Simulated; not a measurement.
# PtCoF6, r2SCAN: a self-consistent calculation at fixed positions

Program: an electronic-structure code (development build), plane waves with its own PAW datasets. The cell is strained, with displaced atoms. It was generated, and needn't be a real material.

## Input

Lengths are in Å, energies in eV and positions fractional. Keys for the starting density, mixing and convergence are left out.

```yaml
crystal:
  lattice:
    - [4.82641, -0.010045, 0.039675]
    - [-2.421904, 4.114277, -0.073587]
    - [0.042327, -2.796641, 4.560424]
  atoms:
    - { symbol: Pt, position: [0.963419, 0.983983, 0.992443] }
    - { symbol: Co, position: [0.508352, 0.981444, 0.489245] }
    - { symbol: F, position: [0.216072, 0.842873, 0.758936] }
    - { symbol: F, position: [0.898696, 0.099517, 0.696425] }
    - { symbol: F, position: [0.689704, 0.560395, 0.787885] }
    - { symbol: F, position: [0.754615, 0.055921, 0.222859] }
    - { symbol: F, position: [0.11152, 0.881543, 0.200475] }
    - { symbol: F, position: [0.34651, 0.467927, 0.217845] }
kpoints:
  mp_grid: { grid: [5, 5, 4], shift: [0.0, 0.5, 0.5] }
magnetization:
  spin_polarized: true
scf:
  occupations: { method: fermi_dirac }
hamiltonian:
  pseudopotentials: { kind: paw }
  xc: r2scan
basis:
  ecutwfc: 500
```

## Result

- Free energy: -22514.2890 eV per cell, -2814.2861 eV per atom (its zero depends on the PAW datasets)
- Energy extrapolated to zero smearing: -22514.2886 eV per cell
- Valence electrons: 77
- k-points at the start of the run: 50
- Spin: collinear
- Total spin moment of the cell: about 3.0 μB

Electrons near each atom are the smooth valence density's integral over a sphere (radii in Å: Pt 1.40, Co 1.39, F 0.96). The spheres may overlap, only waves up to 11 Å⁻¹ are summed, and the values aren't ionic charges. The spin moments are the program's own, from other spheres that don't overlap.

| Atom | Electrons | Spin moment, μB |
|---|---|---|
| Pt 1 | 21.17 | 0.03 |
| Co 2 | 16.85 | 2.48 |
| F 3 | 6.84 | 0.03 |
| F 4 | 6.80 | 0.05 |
| F 5 | 7.41 | 0.02 |
| F 6 | 7.20 | 0.03 |
| F 7 | 6.97 | 0.01 |
| F 8 | 6.92 | 0.06 |

Long-wave Fourier components of the smooth valence density, as the integral over the cell of the density times exp(-iG·r), in electrons:

| h k l | d, Å | Re | Im |
|---|---|---|---|
| 0 0 1 | 4.523 | 3.45 | -0.29 |
| 1 0 0 | 3.973 | 4.07 | 4.05 |
| 0 1 -1 | 3.960 | 0.63 | 4.08 |
| 1 -1 0 | 3.955 | 4.14 | 5.02 |
| 1 -1 1 | 3.595 | 33.1 | -3.93 |
| 1 0 -1 | 3.541 | 29.1 | -3.26 |
| 0 1 0 | 3.475 | 31.5 | 7.08 |
| 0 1 -2 | 2.649 | 18.6 | 2.31 |
| 1 0 1 | 2.629 | 14.8 | 3.67 |
| 1 -1 -1 | 2.597 | 15.1 | -3.28 |
| 2 -1 0 | 2.413 | 8.69 | 1.82 |
| 1 -2 1 | 2.386 | 6.61 | -4.51 |
| 1 1 -1 | 2.378 | 4.77 | 1.90 |
| 1 -1 2 | 2.303 | -1.11 | 0.75 |

This state isn't known to be the ground state.
